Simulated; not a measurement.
# Cl6Y2, PBE: a self-consistent calculation at fixed positions

Program: an electronic-structure code (development build), plane waves with its own PAW datasets. The cell matches entry 1528118 of the Crystallography Open Database, at 1.047 times its volume per atom.

## Input

Lengths are in Å, energies in eV and positions fractional. Keys for the starting density, mixing and convergence are left out.

```yaml
crystal:
  lattice:
    - [3.51336, 6.062069, 0.0]
    - [3.51336, -6.062069, 0.0]
    - [2.343482, 0.0, -6.104981]
  atoms:
    - { symbol: Cl, position: [0.211, 0.211, 0.753] }
    - { symbol: Cl, position: [0.789, 0.789, 0.247] }
    - { symbol: "Y", position: [0.166, 0.834, 0.0] }
    - { symbol: "Y", position: [0.834, 0.166, 0.0] }
    - { symbol: Cl, position: [0.408, 0.05, 0.24] }
    - { symbol: Cl, position: [0.95, 0.592, 0.76] }
    - { symbol: Cl, position: [0.592, 0.95, 0.76] }
    - { symbol: Cl, position: [0.05, 0.408, 0.24] }
kpoints:
  mp_grid: { grid: [3, 3, 3], shift: [0.0, 0.0, 0.5] }
magnetization:
  spin_polarized: false
scf:
  occupations: { method: fermi_dirac }
  lower_state_search: "off"
hamiltonian:
  pseudopotentials: { kind: paw }
  xc: pbe
basis:
  ecutwfc: 420
```

## Result

- Free energy: -14192.7527 eV per cell, -1774.0941 eV per atom (its zero depends on the PAW datasets)
- Energy extrapolated to zero smearing: -14192.7527 eV per cell
- Valence electrons: 64
- k-points at the start of the run: 10
- Spin: not polarised

Electrons near each atom are the smooth valence density's integral over a sphere (radii in Å: Cl 1.28, Y 1.40). The spheres may overlap, only waves up to 11 Å⁻¹ are summed, and the values aren't ionic charges.

| Atom | Electrons |
|---|---|
| Cl 1 | 6.24 |
| Cl 2 | 6.24 |
| Y 3 | 8.76 |
| Y 4 | 8.76 |
| Cl 5 | 6.24 |
| Cl 6 | 6.24 |
| Cl 7 | 6.24 |
| Cl 8 | 6.24 |

Long-wave Fourier components of the smooth valence density, as its integral over the cell times exp(-iG·r), in electrons:

| h k l | d, Å | Re | Im |
|---|---|---|---|
| 0 0 1 | 6.105 | 19.0 | 0.00 |
| 1 -1 0 | 6.062 | -11.4 | 0.00 |
| 0 1 0 | 5.770 | 12.6 | 0.00 |
| 1 0 0 | 5.770 | 12.6 | 0.00 |
| 0 1 1 | 5.065 | 9.30 | 0.00 |
| 1 0 1 | 5.065 | 9.30 | 0.00 |
| 1 -1 1 | 4.302 | -7.60 | 0.00 |
| 1 -1 -1 | 4.302 | -7.60 | 0.00 |
| 0 1 -1 | 3.657 | 5.47 | 0.00 |
| 1 0 -1 | 3.657 | 5.47 | 0.00 |
| 1 1 1 | 3.451 | 10.2 | 0.00 |
| 1 -2 0 | 3.441 | -12.0 | 0.00 |
| 2 -1 0 | 3.441 | -12.0 | 0.00 |
| 1 1 0 | 3.280 | -10.8 | 0.00 |

This state isn't known to be the ground state.
